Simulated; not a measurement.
# SeHI, r2SCAN50: a self-consistent calculation at fixed positions

Program: an electronic-structure code (development build), plane waves with its own PAW datasets. The system is an isolated atom, molecule or cluster in a periodic box.

## Input

Lengths are in Å, energies in eV and positions fractional. Keys for the starting density, mixing and convergence are left out.

```yaml
crystal:
  lattice:
    - [10.738798, 0.0, 0.0]
    - [0.0, 8.289035, 0.0]
    - [0.0, 0.0, 8.78006]
  atoms:
    - { symbol: Se, position: [0.418262046, 0.537466203, 0.436666571] }
    - { symbol: H, position: [0.357019359, 0.462533797, 0.563333429] }
    - { symbol: I, position: [0.642980641, 0.50539862, 0.529319982] }
kpoints:
  mp_grid: { grid: [1, 1, 1], shift: [0, 0, 0] }
magnetization:
  spin_polarized: false
scf:
  occupations: { method: fixed }
hamiltonian:
  pseudopotentials: { kind: paw }
  xc: r2scan50
basis:
  ecutwfc: 500
```

## Result

- Free energy: -13020.5027 eV per cell, -4340.1676 eV per atom (its zero depends on the PAW datasets)
- Valence electrons: 34
- k-points at the start of the run: 1
- Spin: not polarised

Electrons near each atom are the smooth valence density's integral over a sphere (radii in Å: Se 1.40, H 0.66, I 1.40). The spheres may overlap, only waves up to 11 Å⁻¹ are summed, and the values aren't ionic charges.

| Atom | Electrons |
|---|---|
| Se 1 | 15.08 |
| H 2 | 0.73 |
| I 3 | 15.04 |

Long-wave Fourier components of the smooth valence density, as its integral over the cell times exp(-iG·r), in electrons:

| h k l | d, Å | Re | Im |
|---|---|---|---|
| 1 0 0 | 10.739 | -24.2 | 4.43 |
| 0 0 1 | 8.780 | -30.4 | -2.66 |
| 0 1 0 | 8.289 | -31.1 | 3.84 |
| 1 0 1 | 6.797 | 16.9 | -1.39 |
| 1 0 -1 | 6.797 | 26.3 | -7.36 |
| 1 1 0 | 6.562 | 23.3 | -7.27 |
| 1 -1 0 | 6.562 | 21.1 | -1.01 |
| 0 1 1 | 6.027 | 29.0 | -0.99 |
| 0 1 -1 | 6.027 | 26.7 | -5.83 |
| 2 0 0 | 5.369 | 3.90 | -1.10 |
| 1 1 1 | 5.256 | -17.5 | 3.45 |
| 1 1 -1 | 5.256 | -24.1 | 10.3 |
| 1 -1 1 | 5.256 | -13.5 | -0.70 |
| 1 -1 -1 | 5.256 | -24.2 | 3.35 |

This state isn't known to be the ground state.
